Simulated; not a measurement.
# ZnAg, PBE: a self-consistent calculation at fixed positions

Program: an electronic-structure code (development build), plane waves with its own PAW datasets. The cell matches entry 9008800 of the Crystallography Open Database, at 0.956 times its volume per atom.

## Input

Lengths are in Å, energies in eV and positions fractional. Keys for the starting density, mixing and convergence are left out.

```yaml
crystal:
  lattice:
    - [3.109318, 0.0, 0.0]
    - [0.0, 3.109318, 0.0]
    - [0.0, 0.0, 3.109318]
  atoms:
    - { symbol: Zn, position: [0.5, 0.5, 0.5] }
    - { symbol: Ag, position: [0.0, 0.0, 0.0] }
kpoints:
  mp_grid: { grid: [6, 6, 6], shift: [0.0, 0.0, 0.0] }
magnetization:
  spin_polarized: false
scf:
  occupations: { method: fermi_dirac }
  lower_state_search: "off"
hamiltonian:
  pseudopotentials: { kind: paw }
  xc: pbe
basis:
  ecutwfc: 420
```

## Result

- Free energy: -10909.5708 eV per cell, -5454.7854 eV per atom (its zero depends on the PAW datasets)
- Energy extrapolated to zero smearing: -10909.5550 eV per cell
- Valence electrons: 31
- k-points at the start of the run: 20
- Spin: not polarised

Electrons near each atom are the smooth valence density's integral over a sphere (radii in Å: Zn 1.40, Ag 1.40). The spheres may overlap, only waves up to 11 Å⁻¹ are summed, and the values aren't ionic charges.

| Atom | Electrons |
|---|---|
| Zn 1 | 11.40 |
| Ag 2 | 18.14 |

Long-wave Fourier components of the smooth valence density, as its integral over the cell times exp(-iG·r), in electrons:

| h k l | d, Å | Re | Im |
|---|---|---|---|
| 0 0 1 | 3.109 | 4.35 | 0.00 |
| 0 1 0 | 3.109 | 4.35 | 0.00 |
| 1 0 0 | 3.109 | 4.35 | 0.00 |
| 0 1 1 | 2.199 | 16.2 | 0.00 |
| 0 1 -1 | 2.199 | 16.2 | 0.00 |
| 1 0 1 | 2.199 | 16.2 | 0.00 |
| 1 0 -1 | 2.199 | 16.2 | 0.00 |
| 1 1 0 | 2.199 | 16.2 | 0.00 |
| 1 -1 0 | 2.199 | 16.2 | 0.00 |
| 1 1 1 | 1.795 | 1.29 | 0.00 |
| 1 1 -1 | 1.795 | 1.29 | 0.00 |
| 1 -1 1 | 1.795 | 1.29 | 0.00 |
| 1 -1 -1 | 1.795 | 1.29 | 0.00 |
| 0 0 2 | 1.555 | 10.5 | 0.00 |

This state isn't known to be the ground state.
